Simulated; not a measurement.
# O6Ga3Li3, r2SCAN: a self-consistent calculation at fixed positions

Program: an electronic-structure code (development build), plane waves with its own PAW datasets. The cell is a slab in vacuum. It was generated, and needn't be a real material.

## Input

Lengths are in Å, energies in eV and positions fractional. Keys for the starting density, mixing and convergence are left out.

```yaml
crystal:
  lattice:
    - [2.884779, 0.0, 0.0]
    - [1.440216, 4.848965, 0.0]
    - [0.0, 0.0, 19.665264]
  atoms:
    - { symbol: O, position: [0.437968, 0.6386, 0.08644] }
    - { symbol: O, position: [0.077151, 0.5713, 0.204232] }
    - { symbol: O, position: [0.521098, 0.524977, 0.321798] }
    - { symbol: O, position: [0.170455, 0.244646, 0.019263] }
    - { symbol: O, position: [0.701071, 0.17615, 0.141193] }
    - { symbol: O, position: [0.263126, 0.084708, 0.263752] }
    - { symbol: Ga, position: [0.108279, 0.411198, 0.112894] }
    - { symbol: Ga, position: [0.622017, 0.337275, 0.234136] }
    - { symbol: Ga, position: [0.208836, 0.237847, 0.362524] }
    - { symbol: Li, position: [0.902198, 0.946784, 0.044429] }
    - { symbol: Li, position: [0.316572, 0.848934, 0.159154] }
    - { symbol: Li, position: [0.882861, 0.815401, 0.295595] }
kpoints:
  mp_grid: { grid: [6, 4, 1], shift: [0.0, 0.0, 0.0] }
magnetization:
  spin_polarized: false
scf:
  occupations: { method: fermi_dirac }
  lower_state_search: "off"
hamiltonian:
  pseudopotentials: { kind: paw }
  xc: r2scan
basis:
  ecutwfc: 500
```

## Result

- Free energy: -15399.8425 eV per cell, -1283.3202 eV per atom (its zero depends on the PAW datasets)
- Energy extrapolated to zero smearing: -15399.7297 eV per cell
- Valence electrons: 84
- k-points at the start of the run: 14
- Spin: not polarised

Electrons near each atom are the smooth valence density's integral over a sphere (radii in Å: O 0.95, Ga 1.40, Li 1.40). The spheres may overlap, only waves up to 11 Å⁻¹ are summed, and the values aren't ionic charges.

| Atom | Electrons |
|---|---|
| O 1 | 5.81 |
| O 2 | 5.88 |
| O 3 | 5.70 |
| O 4 | 5.40 |
| O 5 | 5.83 |
| O 6 | 5.77 |
| Ga 7 | 13.62 |
| Ga 8 | 13.41 |
| Ga 9 | 11.92 |
| Li 10 | 3.10 |
| Li 11 | 3.93 |
| Li 12 | 3.33 |

Long-wave Fourier components of the smooth valence density, as its integral over the cell times exp(-iG·r), in electrons:

| h k l | d, Å | Re | Im |
|---|---|---|---|
| 0 0 1 | 19.665 | 19.7 | -62.5 |
| 0 0 2 | 9.833 | -20.5 | -14.9 |
| 0 0 3 | 6.555 | 4.08 | -5.32 |
| 0 0 4 | 4.916 | -7.58 | -11.9 |
| 0 1 0 | 4.849 | -16.2 | -26.8 |
| 0 1 1 | 4.708 | -25.5 | 11.6 |
| 0 1 -1 | 4.708 | 12.8 | -14.5 |
| 0 1 2 | 4.349 | 8.09 | 14.4 |
| 0 1 -2 | 4.349 | 2.37 | -3.22 |
| 0 0 5 | 3.933 | -4.69 | 2.01 |
| 0 1 3 | 3.898 | 4.25 | -2.53 |
| 0 1 -3 | 3.898 | 6.59 | -8.52 |
| 0 1 4 | 3.452 | 6.35 | 3.80 |
| 0 1 -4 | 3.452 | 5.61 | 1.04 |

This state isn't known to be the ground state.
